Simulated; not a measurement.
# Co2As2Pt2, PBE: a self-consistent calculation at fixed positions

Program: an electronic-structure code (development build), plane waves with its own PAW datasets. The cell is a known structure type with other elements put in, at an estimated volume. It was generated, and needn't be a real material.

## Input

Lengths are in Å, energies in eV and positions fractional. Keys for the starting density, mixing and convergence are left out.

```yaml
crystal:
  lattice:
    - [4.534701, 0.0, 0.0]
    - [0.0, 5.450203, 0.0]
    - [-0.011587, 0.0, 3.318553]
  atoms:
    - { symbol: Co, position: [0.24824, 0.0, 0.2448] }
    - { symbol: Co, position: [0.75176, 0.5, 0.7552] }
    - { symbol: As, position: [0.04766, 0.37149, 0.25547] }
    - { symbol: As, position: [0.95234, 0.87149, 0.74453] }
    - { symbol: Pt, position: [0.44104, 0.62236, 0.24239] }
    - { symbol: Pt, position: [0.55896, 0.12236, 0.75761] }
kpoints:
  mp_grid: { grid: [4, 4, 5], shift: [0.5, 0.0, 0.0] }
magnetization:
  spin_polarized: false
scf:
  occupations: { method: fermi_dirac }
  lower_state_search: "off"
hamiltonian:
  pseudopotentials: { kind: paw }
  xc: pbe
basis:
  ecutwfc: 420
```

## Result

- Free energy: -45007.9288 eV per cell, -7501.3215 eV per atom (its zero depends on the PAW datasets)
- Energy extrapolated to zero smearing: -45007.8985 eV per cell
- Valence electrons: 100
- k-points at the start of the run: 30
- Spin: not polarised

Electrons near each atom are the smooth valence density's integral over a sphere (radii in Å: Co 1.39, As 1.40, Pt 1.40). The spheres may overlap, only waves up to 11 Å⁻¹ are summed, and the values aren't ionic charges.

| Atom | Electrons |
|---|---|
| Co 1 | 18.04 |
| Co 2 | 18.04 |
| As 3 | 14.75 |
| As 4 | 14.75 |
| Pt 5 | 17.46 |
| Pt 6 | 17.46 |

Long-wave Fourier components of the smooth valence density, as its integral over the cell times exp(-iG·r), in electrons:

| h k l | d, Å | Re | Im |
|---|---|---|---|
| 1 0 0 | 4.535 | -2.64 | 0.00 |
| 1 1 0 | 3.486 | 1.51 | -16.2 |
| 1 -1 0 | 3.486 | -1.51 | -16.2 |
| 0 0 1 | 3.319 | 1.27 | 0.00 |
| 0 1 1 | 2.834 | 0.31 | 3.54 |
| 0 1 -1 | 2.834 | -0.31 | -3.54 |
| 0 2 0 | 2.725 | 24.0 | -0.99 |
| 1 0 -1 | 2.683 | 34.9 | 0.00 |
| 1 0 1 | 2.674 | -37.7 | 0.00 |
| 1 1 -1 | 2.407 | 23.0 | -0.18 |
| 1 -1 -1 | 2.407 | -23.0 | -0.18 |
| 1 1 1 | 2.400 | -22.3 | -1.05 |
| 1 -1 1 | 2.400 | 22.3 | -1.05 |
| 1 2 0 | 2.336 | -0.97 | 31.0 |

This state isn't known to be the ground state.
